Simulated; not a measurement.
# I2O4Sr2Bi2, r2SCAN: a self-consistent calculation at fixed positions

Program: an electronic-structure code (development build), plane waves with its own PAW datasets. The cell is disordered. It was generated, and needn't be a real material.

## Input

Lengths are in Å, energies in eV and positions fractional. Keys for the starting density, mixing and convergence are left out.

```yaml
crystal:
  lattice:
    - [6.48873, -1.095286, 0.408158]
    - [1.032967, 5.719128, 0.036643]
    - [0.887912, -1.460455, 6.400991]
  atoms:
    - { symbol: I, position: [0.883152, 0.057787, 0.382575] }
    - { symbol: I, position: [0.294363, 0.27488, 0.32654] }
    - { symbol: O, position: [0.7929, 0.558207, 0.9109] }
    - { symbol: O, position: [0.806628, 0.380855, 0.20088] }
    - { symbol: O, position: [0.241637, 0.780092, 0.598178] }
    - { symbol: O, position: [0.279675, 0.798639, 0.022726] }
    - { symbol: Sr, position: [0.164432, 0.278613, 0.849191] }
    - { symbol: Sr, position: [0.659481, 0.036408, 0.886887] }
    - { symbol: Bi, position: [0.523541, 0.711246, 0.254593] }
    - { symbol: Bi, position: [0.60758, 0.492953, 0.612547] }
kpoints:
  mp_grid: { grid: [3, 3, 3], shift: [0.5, 0.0, 0.5] }
magnetization:
  spin_polarized: false
scf:
  occupations: { method: gaussian, width: 0.0404 }
  lower_state_search: "off"
hamiltonian:
  pseudopotentials: { kind: paw }
  xc: r2scan
basis:
  ecutwfc: 500
```

## Result

- Free energy: -49257.6732 eV per cell, -4925.7673 eV per atom (its zero depends on the PAW datasets)
- Energy extrapolated to zero smearing: -49257.6728 eV per cell
- Valence electrons: 108
- k-points at the start of the run: 14
- Spin: not polarised

Electrons near each atom are the smooth valence density's integral over a sphere (radii in Å: I 1.40, O 0.95, Sr 1.40, Bi 1.40). The spheres may overlap, only waves up to 11 Å⁻¹ are summed, and the values aren't ionic charges.

| Atom | Electrons |
|---|---|
| I 1 | 15.08 |
| I 2 | 15.17 |
| O 3 | 5.45 |
| O 4 | 5.45 |
| O 5 | 5.39 |
| O 6 | 5.40 |
| Sr 7 | 7.92 |
| Sr 8 | 7.97 |
| Bi 9 | 12.58 |
| Bi 10 | 12.70 |

Long-wave Fourier components of the smooth valence density, as its integral over the cell times exp(-iG·r), in electrons:

| h k l | d, Å | Re | Im |
|---|---|---|---|
| 1 0 0 | 6.409 | -12.8 | 4.64 |
| 0 0 1 | 6.327 | -9.61 | -15.8 |
| 0 1 0 | 5.700 | -4.56 | -7.85 |
| 1 0 1 | 5.146 | -1.82 | 1.61 |
| 0 1 -1 | 4.716 | 4.19 | 12.4 |
| 1 1 0 | 4.385 | 10.6 | -15.2 |
| 1 -1 0 | 4.143 | 15.3 | 11.1 |
| 1 -1 1 | 4.054 | -3.62 | -12.2 |
| 1 0 -1 | 4.052 | 3.41 | -1.11 |
| 0 1 1 | 3.876 | -5.60 | -0.09 |
| 1 1 1 | 3.622 | -17.4 | -5.18 |
| 1 1 -1 | 3.586 | -12.4 | -4.43 |
| 2 0 0 | 3.204 | -19.2 | 3.35 |
| 2 0 1 | 3.175 | 17.3 | -8.63 |

This state isn't known to be the ground state.
